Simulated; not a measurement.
# As2CaZn2, a composed functional: a self-consistent calculation at fixed positions

Program: an electronic-structure code (development build), plane waves with its own PAW datasets. The cell is strained, with displaced atoms. It was generated, and needn't be a real material.

## Input

Lengths are in Å, energies in eV and positions fractional. Keys for the starting density, mixing and convergence are left out.

```yaml
crystal:
  lattice:
    - [4.182079, 0.013297, -0.018218]
    - [-2.079524, 3.691974, -0.089816]
    - [-0.030684, -0.192394, 6.871385]
  atoms:
    - { symbol: As, position: [0.321969, 0.646643, 0.251685] }
    - { symbol: As, position: [0.673291, 0.341227, 0.739019] }
    - { symbol: Ca, position: [0.004004, 0.004286, 0.99453] }
    - { symbol: Zn, position: [0.312028, 0.640819, 0.632465] }
    - { symbol: Zn, position: [0.671351, 0.346529, 0.380743] }
kpoints:
  mp_grid: { grid: [5, 5, 3], shift: [0.0, 0.0, 0.0] }
magnetization:
  spin_polarized: false
scf:
  occupations: { method: fermi_dirac, width: 0.0703 }
  lower_state_search: "off"
hamiltonian:
  pseudopotentials: { kind: paw }
  xc: { exchange: { rpbe: 0.56, pbe: 0.44 }, correlation: pbe }
basis:
  ecutwfc: 420
```

## Result

- Free energy: -18185.3046 eV per cell, -3637.0609 eV per atom (its zero depends on the PAW datasets)
- Energy extrapolated to zero smearing: -18185.3027 eV per cell
- Valence electrons: 64
- k-points at the start of the run: 38
- Spin: not polarised

Electrons near each atom are the smooth valence density's integral over a sphere (radii in Å: As 1.40, Ca 1.40, Zn 1.40). The spheres may overlap, only waves up to 11 Å⁻¹ are summed, and the values aren't ionic charges.

| Atom | Electrons |
|---|---|
| As 1 | 14.23 |
| As 2 | 14.30 |
| Ca 3 | 8.44 |
| Zn 4 | 11.29 |
| Zn 5 | 11.29 |

Long-wave Fourier components of the smooth valence density, as its integral over the cell times exp(-iG·r), in electrons:

| h k l | d, Å | Re | Im |
|---|---|---|---|
| 0 0 1 | 6.864 | -7.97 | 0.87 |
| 0 1 0 | 3.694 | -17.8 | -1.13 |
| 1 0 0 | 3.649 | -11.7 | -0.73 |
| 1 -1 0 | 3.630 | -12.8 | 0.16 |
| 0 0 2 | 3.432 | -15.8 | -0.82 |
| 0 1 -1 | 3.330 | 6.40 | 0.91 |
| 1 0 -1 | 3.269 | 19.4 | -1.20 |
| 1 -1 1 | 3.235 | 19.7 | 0.48 |
| 1 -1 -1 | 3.183 | 4.34 | 1.67 |
| 0 1 1 | 3.181 | 20.9 | 1.23 |
| 1 0 1 | 3.177 | 3.87 | -0.59 |
| 0 1 -2 | 2.586 | 4.32 | -2.21 |
| 1 0 -2 | 2.544 | 25.3 | 1.11 |
| 1 -1 2 | 2.518 | 25.3 | -0.35 |

This state isn't known to be the ground state.
